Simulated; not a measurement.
# O2Bi2F2Ca2, PBE: a self-consistent calculation at fixed positions

Program: an electronic-structure code (development build), plane waves with its own PAW datasets. The cell is disordered. It was generated, and needn't be a real material.

## Input

Lengths are in Å, energies in eV and positions fractional. Keys for the starting density, mixing and convergence are left out.

```yaml
crystal:
  lattice:
    - [5.643974, -0.670545, -0.604559]
    - [-0.085512, 5.334753, 0.635711]
    - [0.271914, -1.421321, 6.71326]
  atoms:
    - { symbol: O, position: [0.298608, 0.446791, 0.188087] }
    - { symbol: O, position: [0.69061, 0.961686, 0.4929] }
    - { symbol: Bi, position: [0.30584, 0.742977, 0.654488] }
    - { symbol: Bi, position: [0.017623, 0.796022, 0.258542] }
    - { symbol: F, position: [0.050221, 0.316596, 0.413105] }
    - { symbol: F, position: [0.066969, 0.077878, 0.834535] }
    - { symbol: Ca, position: [0.769542, 0.439651, 0.736207] }
    - { symbol: Ca, position: [0.551053, 0.03438, 0.093665] }
kpoints:
  mp_grid: { grid: [3, 4, 3], shift: [0.0, 0.5, 0.5] }
magnetization:
  spin_polarized: false
scf:
  occupations: { method: fermi_dirac }
  lower_state_search: "off"
hamiltonian:
  pseudopotentials: { kind: paw }
  xc: pbe
basis:
  ecutwfc: 420
```

## Result

- Free energy: -31174.2347 eV per cell, -3896.7793 eV per atom (its zero depends on the PAW datasets)
- Energy extrapolated to zero smearing: -31174.1427 eV per cell
- Valence electrons: 76
- k-points at the start of the run: 18
- Spin: not polarised

Electrons near each atom are the smooth valence density's integral over a sphere (radii in Å: O 0.95, Bi 1.40, F 0.96, Ca 1.40). The spheres may overlap, only waves up to 11 Å⁻¹ are summed, and the values aren't ionic charges.

| Atom | Electrons |
|---|---|
| O 1 | 5.30 |
| O 2 | 5.35 |
| Bi 3 | 12.63 |
| Bi 4 | 12.56 |
| F 5 | 6.57 |
| F 6 | 6.58 |
| Ca 7 | 8.22 |
| Ca 8 | 8.25 |

Long-wave Fourier components of the smooth valence density, as its integral over the cell times exp(-iG·r), in electrons:

| h k l | d, Å | Re | Im |
|---|---|---|---|
| 0 0 1 | 6.829 | -7.68 | -1.83 |
| 1 0 0 | 5.647 | 9.87 | -7.36 |
| 0 1 0 | 5.291 | 6.54 | 8.89 |
| 1 0 -1 | 4.472 | -3.19 | 5.91 |
| 0 1 -1 | 4.395 | 3.06 | -2.95 |
| 1 0 1 | 4.241 | -6.97 | -5.03 |
| 1 -1 0 | 4.185 | -9.63 | 4.80 |
| 0 1 1 | 3.999 | 5.11 | -8.33 |
| 1 -1 1 | 3.629 | 5.61 | -14.3 |
| 1 1 0 | 3.603 | 5.25 | 2.63 |
| 1 -1 -1 | 3.511 | 4.84 | -3.32 |
| 0 0 2 | 3.415 | -14.4 | -6.70 |
| 1 1 -1 | 3.328 | -25.4 | -9.83 |
| 1 1 1 | 3.062 | 21.1 | 15.6 |

This state isn't known to be the ground state.
